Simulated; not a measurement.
# Cl6Eu6B2C2, r2SCAN +U: a self-consistent calculation at fixed positions

Program: an electronic-structure code (development build), plane waves with its own PAW datasets. The cell is a known structure type with other elements put in, at an estimated volume. It was generated, and needn't be a real material.

## Input

Lengths are in Å, energies in eV and positions fractional. Keys for the starting density, mixing and convergence are left out.

```yaml
crystal:
  lattice:
    - [8.210977, 0.0, 0.0]
    - [0.0, 3.885702, 0.0]
    - [-2.128348, 0.0, 11.136072]
  atoms:
    - { symbol: Cl, position: [0.6459, 0.75, 0.59389] }
    - { symbol: Cl, position: [0.3541, 0.25, 0.40611] }
    - { symbol: Eu, position: [0.28168, 0.75, 0.59927] }
    - { symbol: Eu, position: [0.71832, 0.25, 0.40073] }
    - { symbol: Cl, position: [0.0917, 0.25, 0.12468] }
    - { symbol: Cl, position: [0.9083, 0.75, 0.87532] }
    - { symbol: Eu, position: [0.61087, 0.25, 0.80914] }
    - { symbol: Eu, position: [0.38913, 0.75, 0.19086] }
    - { symbol: Cl, position: [0.0235, 0.25, 0.63356] }
    - { symbol: Cl, position: [0.9765, 0.75, 0.36644] }
    - { symbol: Eu, position: [0.2036, 0.25, 0.88607] }
    - { symbol: Eu, position: [0.7964, 0.75, 0.11393] }
    - { symbol: B, position: [0.5286, 0.25, 0.0399] }
    - { symbol: B, position: [0.4714, 0.75, 0.9601] }
    - { symbol: C, position: [0.3931, 0.75, 0.8168] }
    - { symbol: C, position: [0.6069, 0.25, 0.1832] }
kpoints:
  mp_grid: { grid: [3, 5, 2], shift: [0.5, 0.5, 0.5] }
magnetization:
  spin_polarized: false
scf:
  occupations: { method: fermi_dirac, width: 0.016 }
hamiltonian:
  pseudopotentials: { kind: paw }
  xc: r2scan
  hubbard:
    projectors: all-electron-ortho-atomic
    sites: [{ species: Eu, l: f, u_eff: 6.61 }]
basis:
  ecutwfc: 500
```

## Result

- Free energy: -59972.8585 eV per cell, -3748.3037 eV per atom (its zero depends on the PAW datasets)
- Energy extrapolated to zero smearing: -59972.8521 eV per cell
- Valence electrons: 158
- k-points at the start of the run: 15 (the crystal's symmetry wasn't imposed)
- Spin: not polarised

Electrons near each atom are the smooth valence density's integral over a sphere (radii in Å: Cl 1.28, Eu 1.40, B 1.15, C 1.06). The spheres may overlap, only waves up to 11 Å⁻¹ are summed, and the values aren't ionic charges.

| Atom | Electrons |
|---|---|
| Cl 1 | 6.25 |
| Cl 2 | 6.25 |
| Eu 3 | 14.55 |
| Eu 4 | 14.55 |
| Cl 5 | 6.25 |
| Cl 6 | 6.25 |
| Eu 7 | 14.56 |
| Eu 8 | 14.56 |
| Cl 9 | 6.24 |
| Cl 10 | 6.24 |
| Eu 11 | 14.54 |
| Eu 12 | 14.54 |
| B 13 | 2.82 |
| B 14 | 2.82 |
| C 15 | 3.77 |
| C 16 | 3.77 |

Eigenvalues of the Hubbard occupation matrices (for one spin):

- Eu 3 4f: 0.01 0.01 0.01 0.03 1.00 1.00 1.00
- Eu 4 4f: 0.01 0.01 0.01 0.03 1.00 1.00 1.00
- Eu 7 4f: 0.01 0.01 0.01 0.02 1.00 1.00 1.00
- Eu 8 4f: 0.01 0.01 0.01 0.02 1.00 1.00 1.00
- Eu 11 4f: 0.01 0.01 0.01 0.01 1.00 1.00 1.00
- Eu 12 4f: 0.01 0.01 0.01 0.01 1.00 1.00 1.00

Long-wave Fourier components of the smooth valence density, as its integral over the cell times exp(-iG·r), in electrons:

| h k l | d, Å | Re | Im |
|---|---|---|---|
| 0 0 1 | 11.136 | 8.07 | 0.00 |
| 1 0 0 | 8.065 | -16.7 | 0.00 |
| 1 0 -1 | 7.206 | -12.9 | 0.00 |
| 1 0 1 | 6.017 | 14.0 | 0.00 |
| 0 0 2 | 5.568 | -5.21 | 0.00 |
| 1 0 -2 | 5.046 | 17.3 | 0.00 |
| 1 0 2 | 4.226 | 3.40 | 0.00 |
| 2 0 -1 | 4.042 | -12.7 | 0.00 |
| 2 0 0 | 4.032 | -21.6 | 0.00 |
| 0 0 3 | 3.712 | -25.5 | 0.00 |
| 0 1 1 | 3.669 | 11.4 | 0.00 |
| 0 1 -1 | 3.669 | -11.4 | 0.00 |
| 1 0 -3 | 3.642 | -21.1 | 0.00 |
| 2 0 -2 | 3.603 | -23.5 | 0.00 |

This state isn't known to be the ground state.
